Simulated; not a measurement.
# Ba2Ag4, PBEsol: a self-consistent calculation at fixed positions

Program: an electronic-structure code (development build), plane waves with its own PAW datasets. The cell is a known structure type with other elements put in, at an estimated volume. It was generated, and needn't be a real material.

## Input

Lengths are in Å, energies in eV and positions fractional. Keys for the starting density, mixing and convergence are left out.

```yaml
crystal:
  lattice:
    - [-2.569503, 4.191102, 4.204544]
    - [5.139006, 0.0, 0.0]
    - [2.569503, 4.191102, -4.204544]
  atoms:
    - { symbol: Ba, position: [0.302, 0.052, 0.198] }
    - { symbol: Ba, position: [0.698, 0.948, 0.802] }
    - { symbol: Ag, position: [0.274, 0.335, 0.604] }
    - { symbol: Ag, position: [0.896, 0.335, 0.226] }
    - { symbol: Ag, position: [0.726, 0.665, 0.396] }
    - { symbol: Ag, position: [0.104, 0.665, 0.774] }
kpoints:
  mp_grid: { grid: [3, 4, 3], shift: [0.0, 0.0, 0.0] }
magnetization:
  spin_polarized: false
scf:
  occupations: { method: fermi_dirac }
  lower_state_search: "off"
hamiltonian:
  pseudopotentials: { kind: paw }
  xc: pbesol
basis:
  ecutwfc: 420
```

## Result

- Free energy: -41815.4061 eV per cell, -6969.2343 eV per atom (its zero depends on the PAW datasets)
- Energy extrapolated to zero smearing: -41815.3668 eV per cell
- Valence electrons: 96
- k-points at the start of the run: 14
- Spin: not polarised

Electrons near each atom are the smooth valence density's integral over a sphere (radii in Å: Ba 1.40, Ag 1.40). The spheres may overlap, only waves up to 11 Å⁻¹ are summed, and the values aren't ionic charges.

| Atom | Electrons |
|---|---|
| Ba 1 | 7.33 |
| Ba 2 | 7.33 |
| Ag 3 | 17.98 |
| Ag 4 | 17.98 |
| Ag 5 | 17.98 |
| Ag 6 | 17.98 |

Long-wave Fourier components of the smooth valence density, as the integral over the cell of the density times exp(-iG·r), in electrons:

| h k l | d, Å | Re | Im |
|---|---|---|---|
| 0 0 1 | 5.937 | -17.3 | 0.00 |
| 1 0 0 | 5.937 | 17.3 | 0.00 |
| 0 1 0 | 4.385 | -20.9 | 0.00 |
| 1 -1 -1 | 4.385 | -20.9 | 0.00 |
| 1 0 -1 | 4.205 | -20.8 | 0.00 |
| 1 0 1 | 4.191 | 33.2 | 0.00 |
| 0 1 -1 | 3.034 | 20.8 | 0.00 |
| 1 1 0 | 3.034 | -20.8 | 0.00 |
| 1 -1 -2 | 3.034 | 20.8 | 0.00 |
| 2 -1 -1 | 3.034 | -20.8 | 0.00 |
| 0 1 2 | 3.030 | -25.2 | 0.00 |
| 1 1 1 | 3.030 | -25.3 | 0.00 |
| 1 -1 1 | 3.030 | -25.3 | 0.00 |
| 2 -1 0 | 3.030 | -25.2 | 0.00 |

This state isn't known to be the ground state.
